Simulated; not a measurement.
# Ca2Al4, PBE: a self-consistent calculation at fixed positions

Program: an electronic-structure code (development build), plane waves with its own PAW datasets. The cell is strained, with displaced atoms. It was generated, and needn't be a real material.

## Input

Lengths are in Å, energies in eV and positions fractional. Keys for the starting density, mixing and convergence are left out.

```yaml
crystal:
  lattice:
    - [-0.086834, 3.977984, 4.052837]
    - [4.014827, -0.061965, 4.027969]
    - [4.017749, 3.956036, -0.064887]
  atoms:
    - { symbol: Ca, position: [0.100124, 0.16316, 0.132701] }
    - { symbol: Ca, position: [0.868657, 0.867611, 0.860487] }
    - { symbol: Al, position: [0.522972, 0.531534, 0.463417] }
    - { symbol: Al, position: [0.045934, 0.51437, 0.480755] }
    - { symbol: Al, position: [0.543735, 0.481168, 0.959677] }
    - { symbol: Al, position: [0.5163, 0.998974, 0.498808] }
kpoints:
  mp_grid: { grid: [4, 4, 4], shift: [0.5, 0.0, 0.0] }
magnetization:
  spin_polarized: false
scf:
  occupations: { method: fermi_dirac }
  lower_state_search: "off"
hamiltonian:
  pseudopotentials: { kind: paw }
  xc: pbe
basis:
  ecutwfc: 420
```

## Result

- Free energy: -5785.3371 eV per cell, -964.2229 eV per atom (its zero depends on the PAW datasets)
- Energy extrapolated to zero smearing: -5785.2860 eV per cell
- Valence electrons: 32
- k-points at the start of the run: 32
- Spin: not polarised

Electrons near each atom are the smooth valence density's integral over a sphere (radii in Å: Ca 1.40, Al 1.40). The spheres may overlap, only waves up to 11 Å⁻¹ are summed, and the values aren't ionic charges.

| Atom | Electrons |
|---|---|
| Ca 1 | 8.50 |
| Ca 2 | 8.51 |
| Al 3 | 2.05 |
| Al 4 | 1.99 |
| Al 5 | 2.02 |
| Al 6 | 2.01 |

Long-wave Fourier components of the smooth valence density, as the integral over the cell of the density times exp(-iG·r), in electrons:

| h k l | d, Å | Re | Im |
|---|---|---|---|
| 1 0 0 | 4.719 | 7.99 | 1.52 |
| 0 0 1 | 4.685 | 6.72 | 0.04 |
| 0 1 0 | 4.682 | 5.85 | -0.59 |
| 1 1 1 | 4.586 | -9.04 | -0.49 |
| 1 1 0 | 4.072 | -1.17 | -0.04 |
| 0 1 1 | 4.058 | -2.88 | -0.20 |
| 1 0 1 | 3.997 | -0.14 | 0.22 |
| 1 0 -1 | 2.907 | 10.8 | 1.06 |
| 1 -1 0 | 2.878 | 10.3 | 2.05 |
| 0 1 -1 | 2.867 | 10.6 | -1.46 |
| 1 2 1 | 2.843 | -10.1 | 0.66 |
| 2 1 1 | 2.838 | -10.5 | -1.47 |
| 1 1 2 | 2.818 | -10.3 | -0.19 |
| 1 -1 -1 | 2.472 | 4.75 | 0.67 |

This state isn't known to be the ground state.
